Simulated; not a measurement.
# SnS4CoLi2, r2SCAN +U: a self-consistent calculation at fixed positions

Program: an electronic-structure code (development build), plane waves with its own PAW datasets. The cell is a known structure type with other elements put in, at an estimated volume. It was generated, and needn't be a real material.

## Input

Lengths are in Å, energies in eV and positions fractional. Keys for the starting density, mixing and convergence are left out.

```yaml
crystal:
  lattice:
    - [-3.17760314, 3.17760314, 3.76484224]
    - [3.17760314, -3.17760314, 3.76484224]
    - [3.17760314, 3.17760314, -3.76484224]
  atoms:
    - { symbol: Sn, position: [0.5, 0.5, 0.0] }
    - { symbol: S, position: [0.14205, 0.53335, 0.0] }
    - { symbol: S, position: [0.46665, 0.46665, 0.6087] }
    - { symbol: S, position: [0.53335, 0.14205, 0.0] }
    - { symbol: S, position: [0.85795, 0.85795, 0.3913] }
    - { symbol: Co, position: [0.0, 0.0, 0.0] }
    - { symbol: Li, position: [0.75, 0.25, 0.5] }
    - { symbol: Li, position: [0.25, 0.75, 0.5] }
kpoints:
  mp_grid: { grid: [4, 4, 4], shift: [0.0, 0.0, 0.0] }
magnetization:
  spin_polarized: true
scf:
  occupations: { method: gaussian, width: 0.0428 }
hamiltonian:
  pseudopotentials: { kind: paw }
  xc: r2scan
  hubbard:
    projectors: all-electron-ortho-atomic
    sites: [{ species: Co, l: d, u_eff: 6.77 }]
basis:
  ecutwfc: 500
```

## Result

- Free energy: -15205.0397 eV per cell, -1900.6300 eV per atom (its zero depends on the PAW datasets)
- Energy extrapolated to zero smearing: -15205.0397 eV per cell
- Valence electrons: 61
- k-points at the start of the run: 36 (the crystal's symmetry wasn't imposed)
- Spin: collinear
- Total spin moment of the cell: about 3.0 μB

Electrons near each atom are the smooth valence density's integral over a sphere (radii in Å: Sn 1.40, S 1.32, Co 1.39, Li 1.40). The spheres may overlap, only waves up to 11 Å⁻¹ are summed, and the values aren't ionic charges. The spin moments are the program's own, from other spheres that don't overlap.

| Atom | Electrons | Spin moment, μB |
|---|---|---|
| Sn 1 | 13.31 | 0.00 |
| S 2 | 5.60 | 0.00 |
| S 3 | 5.60 | 0.00 |
| S 4 | 5.60 | 0.00 |
| S 5 | 5.60 | 0.00 |
| Co 6 | 15.33 | 2.94 |
| Li 7 | 2.97 | 0.00 |
| Li 8 | 2.97 | 0.00 |

Eigenvalues of the Hubbard occupation matrices (spin up; spin down):

- Co 6 3d: 1.00 1.00 1.00 1.00 1.00; 0.03 0.03 0.04 1.00 1.00

Long-wave Fourier components of the smooth valence density, as its integral over the cell times exp(-iG·r), in electrons:

| h k l | d, Å | Re | Im |
|---|---|---|---|
| 0 1 0 | 4.857 | 0.53 | 0.00 |
| 0 1 -1 | 4.857 | 0.53 | 0.00 |
| 1 0 0 | 4.857 | 0.53 | 0.00 |
| 1 0 -1 | 4.857 | 0.53 | 0.00 |
| 1 -1 0 | 4.494 | 22.1 | 0.00 |
| 0 0 1 | 4.494 | 22.1 | 0.00 |
| 1 1 -1 | 3.765 | 12.2 | 0.00 |
| 1 -1 1 | 3.178 | 15.7 | 0.00 |
| 1 -1 -1 | 3.178 | 15.7 | 0.00 |
| 0 2 -1 | 2.886 | 23.1 | -8.01 |
| 1 1 0 | 2.886 | 23.1 | 8.01 |
| 1 1 -2 | 2.886 | 23.1 | 8.01 |
| 2 0 -1 | 2.886 | 23.1 | -8.01 |
| 0 1 1 | 2.659 | 5.42 | -4.42 |

This state isn't known to be the ground state.
